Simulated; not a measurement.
# SmNi2Sn2, a composed functional: a self-consistent calculation at fixed positions

Program: an electronic-structure code (development build), plane waves with its own PAW datasets. The cell matches entry 1539398 of the Crystallography Open Database, at 1.049 times its volume per atom.

## Input

Lengths are in Å, energies in eV and positions fractional. Keys for the starting density, mixing and convergence are left out.

```yaml
crystal:
  lattice:
    - [-2.23095573, 2.23095573, 5.12647308]
    - [2.23095573, -2.23095573, 5.12647308]
    - [2.23095573, 2.23095573, -5.12647308]
  atoms:
    - { symbol: Sm, position: [0.0, 0.0, 0.0] }
    - { symbol: Ni, position: [0.75, 0.25, 0.5] }
    - { symbol: Ni, position: [0.25, 0.75, 0.5] }
    - { symbol: Sn, position: [0.375, 0.375, 0.0] }
    - { symbol: Sn, position: [0.625, 0.625, 0.0] }
kpoints:
  mp_grid: { grid: [5, 5, 6], shift: [0.5, 0.5, 0.0] }
magnetization:
  spin_polarized: false
scf:
  occupations: { method: gaussian, width: 0.0186 }
  lower_state_search: "off"
hamiltonian:
  pseudopotentials: { kind: paw }
  xc: { exchange: rpw86, correlation: pbe }
basis:
  ecutwfc: 420
```

## Result

- Free energy: -32184.0766 eV per cell, -6436.8153 eV per atom (its zero depends on the PAW datasets)
- Energy extrapolated to zero smearing: -32184.0754 eV per cell
- Valence electrons: 80
- k-points at the start of the run: 48
- Spin: not polarised

Electrons near each atom are the smooth valence density's integral over a sphere (radii in Å: Sm 1.40, Ni 1.38, Sn 1.40). The spheres may overlap, only waves up to 11 Å⁻¹ are summed, and the values aren't ionic charges.

| Atom | Electrons |
|---|---|
| Sm 1 | 13.62 |
| Ni 2 | 17.60 |
| Ni 3 | 17.60 |
| Sn 4 | 12.54 |
| Sn 5 | 12.54 |

Long-wave Fourier components of the smooth valence density, as its integral over the cell times exp(-iG·r), in electrons:

| h k l | d, Å | Re | Im |
|---|---|---|---|
| 1 1 -1 | 5.127 | -20.0 | 0.00 |
| 0 1 0 | 4.091 | -3.36 | 0.00 |
| 0 1 -1 | 4.091 | -3.36 | 0.00 |
| 1 0 0 | 4.091 | -3.36 | 0.00 |
| 1 0 -1 | 4.091 | -3.36 | 0.00 |
| 0 0 1 | 3.155 | -1.90 | 0.00 |
| 1 -1 0 | 3.155 | -1.91 | 0.00 |
| 1 2 -2 | 2.713 | 18.3 | 0.00 |
| 1 2 -1 | 2.713 | 18.3 | 0.00 |
| 2 1 -2 | 2.713 | 18.3 | 0.00 |
| 2 1 -1 | 2.713 | 18.3 | 0.00 |
| 0 2 -1 | 2.687 | 33.5 | 0.00 |
| 1 1 0 | 2.687 | 33.5 | 0.00 |
| 1 1 -2 | 2.687 | 33.5 | 0.00 |

A later search on this cell and these settings reached a state 16 meV per atom lower, so the state above isn't the ground state.
